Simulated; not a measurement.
# AuLu, r2SCAN: a self-consistent calculation at fixed positions

Program: an electronic-structure code (development build), plane waves with its own PAW datasets. The cell is a known structure type with other elements put in, at an estimated volume. It was generated, and needn't be a real material.

## Input

Lengths are in Å, energies in eV and positions fractional. Keys for the starting density, mixing and convergence are left out.

```yaml
crystal:
  lattice:
    - [3.396258, 0.0, 0.0]
    - [0.0, 3.396258, 0.0]
    - [0.0, 0.0, 3.396258]
  atoms:
    - { symbol: Au, position: [0.0, 0.0, 0.0] }
    - { symbol: Lu, position: [0.5, 0.5, 0.5] }
kpoints:
  mp_grid: { grid: [5, 5, 5], shift: [0.5, 0.5, 0.5] }
magnetization:
  spin_polarized: false
scf:
  occupations: { method: methfessel_paxton, width: 0.058 }
  lower_state_search: "off"
hamiltonian:
  pseudopotentials: { kind: paw }
  xc: r2scan
basis:
  ecutwfc: 500
```

## Result

- Free energy: -27908.8166 eV per cell, -13954.4083 eV per atom (its zero depends on the PAW datasets)
- Energy extrapolated to zero smearing: -27908.8160 eV per cell
- Valence electrons: 44
- k-points at the start of the run: 10
- Spin: not polarised

Electrons near each atom are the smooth valence density's integral over a sphere (radii in Å: Au 1.40, Lu 1.40). The spheres may overlap, only waves up to 11 Å⁻¹ are summed, and the values aren't ionic charges.

| Atom | Electrons |
|---|---|
| Au 1 | 18.06 |
| Lu 2 | 22.98 |

Long-wave Fourier components of the smooth valence density, as its integral over the cell times exp(-iG·r), in electrons:

| h k l | d, Å | Re | Im |
|---|---|---|---|
| 0 0 1 | 3.396 | -5.38 | 0.00 |
| 0 1 0 | 3.396 | -5.38 | 0.00 |
| 1 0 0 | 3.396 | -5.38 | 0.00 |
| 0 1 1 | 2.401 | 24.0 | 0.00 |
| 0 1 -1 | 2.401 | 24.0 | 0.00 |
| 1 0 1 | 2.401 | 24.0 | 0.00 |
| 1 0 -1 | 2.401 | 24.0 | 0.00 |
| 1 1 0 | 2.401 | 24.0 | 0.00 |
| 1 -1 0 | 2.401 | 24.0 | 0.00 |
| 1 1 1 | 1.961 | -5.67 | 0.00 |
| 1 1 -1 | 1.961 | -5.67 | 0.00 |
| 1 -1 1 | 1.961 | -5.67 | 0.00 |
| 1 -1 -1 | 1.961 | -5.67 | 0.00 |
| 0 0 2 | 1.698 | 15.4 | 0.00 |

This state isn't known to be the ground state.
